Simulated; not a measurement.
# B6Cr2Th, a composed functional: a self-consistent calculation at fixed positions

Program: an electronic-structure code (development build), plane waves with its own PAW datasets. The cell matches entry 1511595 of the Crystallography Open Database, at 1.023 times its volume per atom.

## Input

Lengths are in Å, energies in eV and positions fractional. Keys for the starting density, mixing and convergence are left out.

```yaml
crystal:
  lattice:
    - [-1.590898, 3.320332, 4.213512]
    - [3.181796, 0.0, 0.0]
    - [1.590898, 3.320332, -4.213512]
  atoms:
    - { symbol: B, position: [0.5396, 0.3031, 0.9334] }
    - { symbol: B, position: [0.0666, 0.3031, 0.4604] }
    - { symbol: B, position: [0.4604, 0.6969, 0.0666] }
    - { symbol: B, position: [0.9334, 0.6969, 0.5396] }
    - { symbol: Cr, position: [0.3459, 0.8459, 0.6541] }
    - { symbol: Cr, position: [0.6541, 0.1541, 0.3459] }
    - { symbol: Th, position: [0.0, 0.0, 0.0] }
    - { symbol: B, position: [0.6423, 0.5, 0.6423] }
    - { symbol: B, position: [0.3577, 0.5, 0.3577] }
kpoints:
  mp_grid: { grid: [4, 6, 4], shift: [0.5, 0.0, 0.5] }
magnetization:
  spin_polarized: false
scf:
  occupations: { method: gaussian, width: 0.0228 }
  lower_state_search: "off"
hamiltonian:
  pseudopotentials: { kind: paw }
  xc: { exchange: r2scan, correlation: pbe }
basis:
  ecutwfc: 500
```

## Result

- Free energy: -20951.7822 eV per cell, -2327.9758 eV per atom (its zero depends on the PAW datasets)
- Energy extrapolated to zero smearing: -20951.7818 eV per cell
- Valence electrons: 58
- k-points at the start of the run: 32
- Spin: not polarised

Electrons near each atom are the smooth valence density's integral over a sphere (radii in Å: B 1.15, Cr 1.40, Th 1.40). The spheres may overlap, only waves up to 11 Å⁻¹ are summed, and the values aren't ionic charges.

| Atom | Electrons |
|---|---|
| B 1 | 3.27 |
| B 2 | 3.27 |
| B 3 | 3.27 |
| B 4 | 3.27 |
| Cr 5 | 14.13 |
| Cr 6 | 14.13 |
| Th 7 | 8.67 |
| B 8 | 3.33 |
| B 9 | 3.33 |

Long-wave Fourier components of the smooth valence density, as its integral over the cell times exp(-iG·r), in electrons:

| h k l | d, Å | Re | Im |
|---|---|---|---|
| 0 0 1 | 5.216 | -8.85 | 0.00 |
| 1 0 0 | 5.216 | -8.85 | 0.00 |
| 1 0 -1 | 4.213 | -3.86 | 0.00 |
| 1 0 1 | 3.320 | 17.6 | 0.00 |
| 0 1 0 | 2.977 | 9.63 | 0.00 |
| 1 -1 -1 | 2.977 | 9.63 | 0.00 |
| 0 1 1 | 2.869 | -12.9 | 0.00 |
| 1 -1 0 | 2.869 | -12.9 | 0.00 |
| 0 0 2 | 2.608 | -0.48 | 0.00 |
| 2 0 0 | 2.608 | -0.48 | 0.00 |
| 1 0 -2 | 2.587 | 17.8 | 0.00 |
| 2 0 -1 | 2.587 | 17.8 | 0.00 |
| 0 1 -1 | 2.372 | 8.51 | 0.00 |
| 1 1 0 | 2.372 | 8.51 | 0.00 |

This state isn't known to be the ground state.
